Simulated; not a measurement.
# S6P2Tl2, PBEsol: a self-consistent calculation at fixed positions

Program: an electronic-structure code (development build), plane waves with its own PAW datasets. The cell is strained, with displaced atoms. It was generated, and needn't be a real material.

## Input

Lengths are in Å, energies in eV and positions fractional. Keys for the starting density, mixing and convergence are left out.

```yaml
crystal:
  lattice:
    - [0.059657, 7.081914, -0.066669]
    - [3.791864, -3.55025, 4.553771]
    - [3.983823, 3.618909, -4.670128]
  atoms:
    - { symbol: S, position: [0.489393, 0.300366, 0.358985] }
    - { symbol: S, position: [0.43601, 0.71104, 0.741035] }
    - { symbol: P, position: [0.345357, 0.366879, 0.653932] }
    - { symbol: P, position: [0.67178, 0.664044, 0.337263] }
    - { symbol: Tl, position: [0.981727, 0.751164, 0.770279] }
    - { symbol: Tl, position: [0.021696, 0.275585, 0.265712] }
    - { symbol: S, position: [0.45517, 0.256035, 0.804584] }
    - { symbol: S, position: [0.024568, 0.24069, 0.75533] }
    - { symbol: S, position: [0.582328, 0.758411, 0.188825] }
    - { symbol: S, position: [0.034232, 0.815683, 0.210575] }
kpoints:
  mp_grid: { grid: [3, 3, 3], shift: [0.5, 0.5, 0.5] }
magnetization:
  spin_polarized: false
scf:
  occupations: { method: fermi_dirac }
  lower_state_search: "off"
hamiltonian:
  pseudopotentials: { kind: paw }
  xc: pbesol
basis:
  ecutwfc: 420
```

## Result

- Free energy: -29380.8373 eV per cell, -2938.0837 eV per atom (its zero depends on the PAW datasets)
- Energy extrapolated to zero smearing: -29380.8305 eV per cell
- Valence electrons: 72
- k-points at the start of the run: 14
- Spin: not polarised

Electrons near each atom are the smooth valence density's integral over a sphere (radii in Å: S 1.32, P 1.39, Tl 1.40). The spheres may overlap, only waves up to 11 Å⁻¹ are summed, and the values aren't ionic charges.

| Atom | Electrons |
|---|---|
| S 1 | 5.84 |
| S 2 | 5.38 |
| P 3 | 6.63 |
| P 4 | 5.40 |
| Tl 5 | 11.15 |
| Tl 6 | 11.12 |
| S 7 | 5.31 |
| S 8 | 5.73 |
| S 9 | 5.53 |
| S 10 | 5.36 |

Long-wave Fourier components of the smooth valence density, as the integral over the cell of the density times exp(-iG·r), in electrons:

| h k l | d, Å | Re | Im |
|---|---|---|---|
| 0 0 1 | 6.012 | -2.31 | 1.37 |
| 0 1 0 | 5.841 | -6.38 | 0.20 |
| 1 -1 1 | 5.651 | 8.23 | -2.12 |
| 1 0 0 | 5.551 | 8.85 | -2.95 |
| 1 0 1 | 5.279 | 10.7 | -0.43 |
| 1 -1 0 | 5.191 | 14.1 | 0.41 |
| 0 1 -1 | 4.577 | 9.28 | 5.84 |
| 0 1 1 | 3.886 | -3.01 | 4.29 |
| 2 -1 1 | 3.540 | 13.7 | 2.02 |
| 1 -1 2 | 3.517 | 1.02 | -2.22 |
| 1 0 -1 | 3.443 | -1.97 | 1.42 |
| 1 -2 1 | 3.423 | -5.14 | -1.22 |
| 1 1 0 | 3.402 | -2.98 | 0.97 |
| 1 0 2 | 3.250 | -13.5 | 1.52 |

This state isn't known to be the ground state.
